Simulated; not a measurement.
# Se6Cu6, PBE: a self-consistent calculation at fixed positions

Program: an electronic-structure code (development build), plane waves with its own PAW datasets. The cell is a slab in vacuum. It was generated, and needn't be a real material.

## Input

Lengths are in Å, energies in eV and positions fractional. Keys for the starting density, mixing and convergence are left out.

```yaml
crystal:
  lattice:
    - [3.859469, 0.0, 0.0]
    - [0.028079, -16.638188, 0.0]
    - [0.0, 0.0, 18.61026133]
  atoms:
    - { symbol: Se, position: [0.752659, 0.070188, 0.499745] }
    - { symbol: Se, position: [0.760426, 0.56884, 0.49751539] }
    - { symbol: Se, position: [0.762602, 0.41712, 0.50587073] }
    - { symbol: Se, position: [0.726562, 0.933851, 0.4996422] }
    - { symbol: Cu, position: [0.270542, 0.102634, 0.43771275] }
    - { symbol: Cu, position: [0.26982, 0.616112, 0.56228725] }
    - { symbol: Cu, position: [0.255866, 0.386147, 0.44332619] }
    - { symbol: Cu, position: [0.224103, 0.890365, 0.55972811] }
    - { symbol: Cu, position: [0.236536, 0.754809, 0.4383541] }
    - { symbol: Cu, position: [0.233109, 0.251897, 0.5558714] }
    - { symbol: Se, position: [0.241872, 0.258834, 0.44527139] }
    - { symbol: Se, position: [0.298967, 0.752829, 0.55916671] }
kpoints:
  mp_grid: { grid: [5, 1, 1], shift: [0.0, 0.0, 0.0] }
magnetization:
  spin_polarized: false
scf:
  occupations: { method: fermi_dirac }
hamiltonian:
  pseudopotentials: { kind: paw }
  xc: pbe
basis:
  ecutwfc: 420
```

## Result

- Free energy: -72559.7351 eV per cell, -6046.6446 eV per atom (its zero depends on the PAW datasets)
- Energy extrapolated to zero smearing: -72559.6283 eV per cell
- Valence electrons: 210
- k-points at the start of the run: 3
- Spin: not polarised

Electrons near each atom are the smooth valence density's integral over a sphere (radii in Å: Se 1.40, Cu 1.40). The spheres may overlap, only waves up to 11 Å⁻¹ are summed, and the values aren't ionic charges.

| Atom | Electrons |
|---|---|
| Se 1 | 15.18 |
| Se 2 | 14.94 |
| Se 3 | 14.99 |
| Se 4 | 15.15 |
| Cu 5 | 18.48 |
| Cu 6 | 18.51 |
| Cu 7 | 18.87 |
| Cu 8 | 18.59 |
| Cu 9 | 18.17 |
| Cu 10 | 18.45 |
| Se 11 | 15.41 |
| Se 12 | 15.11 |

Long-wave Fourier components of the smooth valence density, as its integral over the cell times exp(-iG·r), in electrons:

| h k l | d, Å | Re | Im |
|---|---|---|---|
| 0 0 1 | 18.610 | -198 | 0.39 |
| 0 1 0 | 16.638 | 1.75 | -0.72 |
| 0 1 1 | 12.404 | -16.4 | 0.22 |
| 0 1 -1 | 12.404 | 13.3 | 2.28 |
| 0 0 2 | 9.305 | 165 | -0.71 |
| 0 2 0 | 8.319 | -16.1 | 5.09 |
| 0 1 2 | 8.121 | 27.7 | -0.94 |
| 0 1 -2 | 8.121 | -25.6 | -4.38 |
| 0 2 1 | 7.595 | 12.6 | -5.57 |
| 0 2 -1 | 7.595 | 12.8 | -4.63 |
| 0 0 3 | 6.203 | -117 | 0.92 |
| 0 2 2 | 6.202 | -3.07 | 5.99 |
| 0 2 -2 | 6.202 | -3.31 | 4.18 |
| 0 1 3 | 5.813 | -33.7 | 2.61 |

This state isn't known to be the ground state.
